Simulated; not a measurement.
# Ni2Se4, PBE +U: a self-consistent calculation at fixed positions

Program: an electronic-structure code (development build), plane waves with its own PAW datasets. The cell is a known structure type with other elements put in, at an estimated volume. It was generated, and needn't be a real material.

## Input

Lengths are in Å, energies in eV and positions fractional. Keys for the starting density, mixing and convergence are left out.

```yaml
crystal:
  lattice:
    - [1.79958522, 3.11697736, 0.0]
    - [-1.79958624, 3.11697736, 5.83216609]
    - [3.59917146, 0.0, 5.83216609]
  atoms:
    - { symbol: Ni, position: [0.0, 0.0, 0.0], spin: 2.0 }
    - { symbol: Ni, position: [0.5, 0.5, 0.5], spin: 2.0 }
    - { symbol: Se, position: [0.375, 0.29167, 0.95833], spin: 0.0 }
    - { symbol: Se, position: [0.875, 0.79167, 0.45833], spin: 0.0 }
    - { symbol: Se, position: [0.125, 0.20833, 0.54167], spin: 0.0 }
    - { symbol: Se, position: [0.625, 0.70833, 0.04167], spin: 0.0 }
kpoints:
  mp_grid: { grid: [5, 4, 4], shift: [0.0, 0.5, 0.5] }
magnetization:
  spin_polarized: true
scf:
  occupations: { method: fermi_dirac }
  lower_state_search: "off"
hamiltonian:
  pseudopotentials: { kind: paw }
  xc: pbe
  hubbard: { projectors: atomic, sites: [{ species: Ni, l: d, u_eff: 6.66 }] }
basis:
  ecutwfc: 420
```

## Result

- Free energy: -33551.3782 eV per cell, -5591.8964 eV per atom (its zero depends on the PAW datasets)
- Energy extrapolated to zero smearing: -33551.3205 eV per cell
- Valence electrons: 100
- k-points at the start of the run: 40
- Spin: collinear
- Total spin moment of the cell: about 0.7 μB

Electrons near each atom are the smooth valence density's integral over a sphere (radii in Å: Ni 1.38, Se 1.40). The spheres may overlap, only waves up to 11 Å⁻¹ are summed, and the values aren't ionic charges. The spin moments are the program's own, from other spheres that don't overlap.

| Atom | Electrons | Spin moment, μB |
|---|---|---|
| Ni 1 | 17.56 | 0.85 |
| Ni 2 | 17.56 | 0.85 |
| Se 3 | 14.77 | -0.17 |
| Se 4 | 14.77 | -0.17 |
| Se 5 | 14.77 | -0.17 |
| Se 6 | 14.77 | -0.17 |

Long-wave Fourier components of the smooth valence density, as the integral over the cell of the density times exp(-iG·r), in electrons:

| h k l | d, Å | Re | Im |
|---|---|---|---|
| 0 1 1 | 5.832 | 33.0 | 0.00 |
| 1 1 0 | 3.117 | 5.53 | 0.00 |
| 1 0 1 | 3.117 | 5.53 | 0.00 |
| 0 1 -1 | 3.117 | 5.51 | 0.00 |
| 0 2 2 | 2.916 | -15.7 | 0.00 |
| 1 0 -1 | 2.749 | -9.33 | 0.00 |
| 1 -1 0 | 2.749 | 61.2 | 0.00 |
| 1 1 2 | 2.749 | -9.34 | 0.00 |
| 1 2 1 | 2.749 | 61.2 | 0.00 |
| 0 0 2 | 2.749 | 61.2 | 0.00 |
| 0 2 0 | 2.749 | -9.34 | 0.00 |
| 1 -2 -1 | 2.130 | 38.4 | 0.00 |
| 1 -1 -2 | 2.130 | 38.5 | 0.00 |
| 1 3 2 | 2.130 | 38.4 | 0.00 |

This state isn't known to be the ground state.
